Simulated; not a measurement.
# Hg2Pr2Cs2Se6, PBE: a self-consistent calculation at fixed positions

Program: an electronic-structure code (development build), plane waves with its own PAW datasets. The cell is strained, with displaced atoms. It was generated, and needn't be a real material.

## Input

Lengths are in Å, energies in eV and positions fractional. Keys for the starting density, mixing and convergence are left out.

```yaml
crystal:
  lattice:
    - [4.257859, -0.000351, -0.039274]
    - [2.129567, -7.799439, -0.028079]
    - [0.101783, -0.012061, -11.151541]
  atoms:
    - { symbol: Hg, position: [0.420937, 0.086516, 0.751492] }
    - { symbol: Hg, position: [0.5342, 0.922411, 0.245225] }
    - { symbol: Pr, position: [0.001942, 0.001404, 0.007633] }
    - { symbol: Pr, position: [0.013545, 0.992933, 0.506567] }
    - { symbol: Cs, position: [0.737669, 0.521465, 0.739334] }
    - { symbol: Cs, position: [0.277474, 0.485086, 0.252823] }
    - { symbol: Se, position: [0.392448, 0.251361, 0.946013] }
    - { symbol: Se, position: [0.635386, 0.741328, 0.459189] }
    - { symbol: Se, position: [0.624449, 0.739727, 0.050921] }
    - { symbol: Se, position: [0.375937, 0.255335, 0.546844] }
    - { symbol: Se, position: [0.053506, 0.872552, 0.73873] }
    - { symbol: Se, position: [0.925902, 0.133528, 0.255706] }
kpoints:
  mp_grid: { grid: [5, 3, 2], shift: [0.5, 0.0, 0.0] }
magnetization:
  spin_polarized: false
scf:
  occupations: { method: fermi_dirac }
  lower_state_search: "off"
hamiltonian:
  pseudopotentials: { kind: paw }
  xc: pbe
basis:
  ecutwfc: 420
```

## Result

- Free energy: -85665.2292 eV per cell, -7138.7691 eV per atom (its zero depends on the PAW datasets)
- Energy extrapolated to zero smearing: -85664.7023 eV per cell
- Valence electrons: 180
- k-points at the start of the run: 16
- Spin: not polarised

Electrons near each atom are the smooth valence density's integral over a sphere (radii in Å: Hg 1.40, Pr 1.40, Cs 1.40, Se 1.40). The spheres may overlap, only waves up to 11 Å⁻¹ are summed, and the values aren't ionic charges.

| Atom | Electrons |
|---|---|
| Hg 1 | 18.70 |
| Hg 2 | 18.65 |
| Pr 3 | 10.39 |
| Pr 4 | 10.42 |
| Cs 5 | 6.71 |
| Cs 6 | 6.71 |
| Se 7 | 15.08 |
| Se 8 | 15.02 |
| Se 9 | 15.04 |
| Se 10 | 15.04 |
| Se 11 | 15.12 |
| Se 12 | 15.09 |

Long-wave Fourier components of the smooth valence density, as its integral over the cell times exp(-iG·r), in electrons:

| h k l | d, Å | Re | Im |
|---|---|---|---|
| 0 0 1 | 11.150 | -2.12 | 0.74 |
| 0 1 0 | 7.799 | 57.7 | -0.63 |
| 0 1 1 | 6.397 | 12.4 | -0.67 |
| 0 1 -1 | 6.385 | -11.7 | -1.07 |
| 0 0 2 | 5.575 | -8.70 | -4.56 |
| 0 1 2 | 4.540 | -14.8 | 0.14 |
| 0 1 -2 | 4.531 | -25.2 | 4.08 |
| 1 1 0 | 4.107 | -25.0 | -1.97 |
| 1 0 0 | 4.107 | -27.0 | -1.56 |
| 0 2 0 | 3.900 | -12.8 | -2.54 |
| 1 1 1 | 3.877 | -17.2 | -1.83 |
| 1 0 1 | 3.875 | 18.6 | 2.25 |
| 1 0 -1 | 3.833 | -24.3 | -0.72 |
| 1 1 -1 | 3.831 | 17.0 | 1.85 |

This state isn't known to be the ground state.
